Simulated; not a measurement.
# Ho2S4Lu2, PBE +U: a self-consistent calculation at fixed positions

Program: an electronic-structure code (development build), plane waves with its own PAW datasets. The cell is a known structure type with other elements put in, at an estimated volume. It was generated, and needn't be a real material.

## Input

Lengths are in Å, energies in eV and positions fractional. Keys for the starting density, mixing and convergence are left out.

```yaml
crystal:
  lattice:
    - [3.78309812, 0.0, 0.0]
    - [-1.89154906, 3.27626109, 0.0]
    - [0.0, -4.36834079, 14.28419355]
  atoms:
    - { symbol: Ho, position: [0.5, 0.0, 0.25], spin: 4.0 }
    - { symbol: Ho, position: [0.5, 0.0, 0.75], spin: 4.0 }
    - { symbol: S, position: [0.2311, 0.4622, 0.34665] }
    - { symbol: S, position: [0.2311, 0.4622, 0.84665] }
    - { symbol: S, position: [0.7689, 0.5378, 0.15335] }
    - { symbol: S, position: [0.7689, 0.5378, 0.65335] }
    - { symbol: Lu, position: [0.0, 0.0, 0.0] }
    - { symbol: Lu, position: [0.0, 0.0, 0.5] }
kpoints:
  mp_grid: { grid: [6, 6, 2], shift: [0.0, 0.0, 0.0] }
magnetization:
  spin_polarized: true
scf:
  occupations: { method: fermi_dirac }
hamiltonian:
  pseudopotentials: { kind: paw }
  xc: pbe
  hubbard:
    projectors: all-electron-ortho-atomic
    sites: [{ species: Ho, l: f, u: 8.0, j: 0.85 }]
basis:
  ecutwfc: 420
```

## Result

- Free energy: -55724.8998 eV per cell, -6965.6125 eV per atom (its zero depends on the PAW datasets)
- Energy extrapolated to zero smearing: -55724.8631 eV per cell
- Valence electrons: 116
- k-points at the start of the run: 40 (the crystal's symmetry wasn't imposed)
- Spin: collinear
- Total spin moment of the cell: about 8.1 μB

Electrons near each atom are the smooth valence density's integral over a sphere (radii in Å: Ho 1.40, S 1.32, Lu 1.40). The spheres may overlap, only waves up to 11 Å⁻¹ are summed, and the values aren't ionic charges. The spin moments are the program's own, from other spheres that don't overlap.

| Atom | Electrons | Spin moment, μB |
|---|---|---|
| Ho 1 | 19.06 | 4.00 |
| Ho 2 | 19.06 | 4.00 |
| S 3 | 5.52 | -0.01 |
| S 4 | 5.52 | -0.01 |
| S 5 | 5.52 | -0.01 |
| S 6 | 5.52 | -0.01 |
| Lu 7 | 22.68 | -0.02 |
| Lu 8 | 22.68 | -0.02 |

Long-wave Fourier components of the smooth valence density, as its integral over the cell times exp(-iG·r), in electrons:

| h k l | d, Å | Re | Im |
|---|---|---|---|
| 0 0 2 | 7.142 | 0.63 | 0.00 |
| 0 0 4 | 3.571 | 57.4 | 0.00 |
| 0 1 -2 | 3.239 | 8.77 | 0.00 |
| 1 0 0 | 3.239 | 8.77 | 0.00 |
| 1 -1 0 | 3.239 | 8.77 | 0.00 |
| 0 1 0 | 3.133 | 51.4 | 0.00 |
| 1 0 -2 | 3.133 | 51.4 | 0.00 |
| 1 -1 2 | 3.133 | 51.4 | 0.00 |
| 1 0 2 | 2.795 | 66.5 | 0.00 |
| 1 -1 -2 | 2.795 | 66.5 | 0.00 |
| 0 1 -4 | 2.795 | 66.5 | 0.00 |
| 0 1 2 | 2.603 | 11.8 | 0.00 |
| 1 0 -4 | 2.603 | 11.8 | 0.00 |
| 1 -1 4 | 2.603 | 11.8 | 0.00 |

This state isn't known to be the ground state. An open f shell has many self-consistent states, and a run often ends in a higher one.
